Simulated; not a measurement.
# P6Cr2K2, LDA: a self-consistent calculation at fixed positions

Program: an electronic-structure code (development build), plane waves with its own PAW datasets. The cell is a known structure type with other elements put in, at an estimated volume. It was generated, and needn't be a real material.

## Input

Lengths are in Å, energies in eV and positions fractional. Keys for the starting density, mixing and convergence are left out.

```yaml
crystal:
  lattice:
    - [-0.403886, 6.269312, 0.0]
    - [2.9345, 3.134656, 4.61629]
    - [2.9345, 3.134656, -4.61629]
  atoms:
    - { symbol: P, position: [0.963, 0.239, 0.239] }
    - { symbol: P, position: [0.037, 0.761, 0.761] }
    - { symbol: P, position: [0.5, 0.2305, 0.7695] }
    - { symbol: P, position: [0.5, 0.7695, 0.2305] }
    - { symbol: P, position: [0.442, 0.278, 0.278] }
    - { symbol: P, position: [0.558, 0.722, 0.722] }
    - { symbol: Cr, position: [0.5, 0.5, 0.5] }
    - { symbol: K, position: [0.0, 0.2516, 0.7484] }
    - { symbol: K, position: [0.0, 0.7484, 0.2516] }
    - { symbol: Cr, position: [0.5, 0.0, 0.0] }
kpoints:
  mp_grid: { grid: [4, 4, 4], shift: [0.5, 0.0, 0.0] }
magnetization:
  spin_polarized: false
scf:
  occupations: { method: fermi_dirac }
  lower_state_search: "off"
hamiltonian:
  pseudopotentials: { kind: paw }
  xc: lda
total_charge: 1
basis:
  ecutwfc: 420
```

## Result

- Free energy: -14001.9355 eV per cell, -1400.1936 eV per atom (its zero depends on the PAW datasets)
- Energy extrapolated to zero smearing: -14001.8019 eV per cell
- Valence electrons: 75
- k-points at the start of the run: 20
- Spin: not polarised

Electrons near each atom are the smooth valence density's integral over a sphere (radii in Å: P 1.39, Cr 1.40, K 1.40). The spheres may overlap, only waves up to 11 Å⁻¹ are summed, and the values aren't ionic charges.

| Atom | Electrons |
|---|---|
| P 1 | 4.38 |
| P 2 | 4.38 |
| P 3 | 4.38 |
| P 4 | 4.38 |
| P 5 | 4.55 |
| P 6 | 4.55 |
| Cr 7 | 14.33 |
| K 8 | 7.94 |
| K 9 | 7.94 |
| Cr 10 | 14.40 |

Long-wave Fourier components of the smooth valence density, as its integral over the cell times exp(-iG·r), in electrons:

| h k l | d, Å | Re | Im |
|---|---|---|---|
| 1 0 1 | 5.187 | -0.21 | 0.00 |
| 1 1 0 | 5.187 | -0.21 | 0.00 |
| 0 1 -1 | 4.616 | 16.4 | 0.00 |
| 1 0 0 | 4.579 | -15.8 | 0.00 |
| 1 1 1 | 4.294 | -15.2 | 0.00 |
| 1 1 -1 | 3.251 | -26.6 | 0.00 |
| 1 -1 1 | 3.251 | -26.6 | 0.00 |
| 1 0 2 | 3.144 | -26.0 | 0.00 |
| 1 2 0 | 3.144 | -26.0 | 0.00 |
| 2 1 1 | 3.135 | 27.0 | 0.00 |
| 0 1 1 | 3.130 | 26.3 | 0.00 |
| 1 2 -1 | 2.763 | 1.69 | 0.00 |
| 1 -1 2 | 2.763 | 1.69 | 0.00 |
| 0 1 -2 | 2.762 | -1.10 | 0.00 |

This state isn't known to be the ground state.
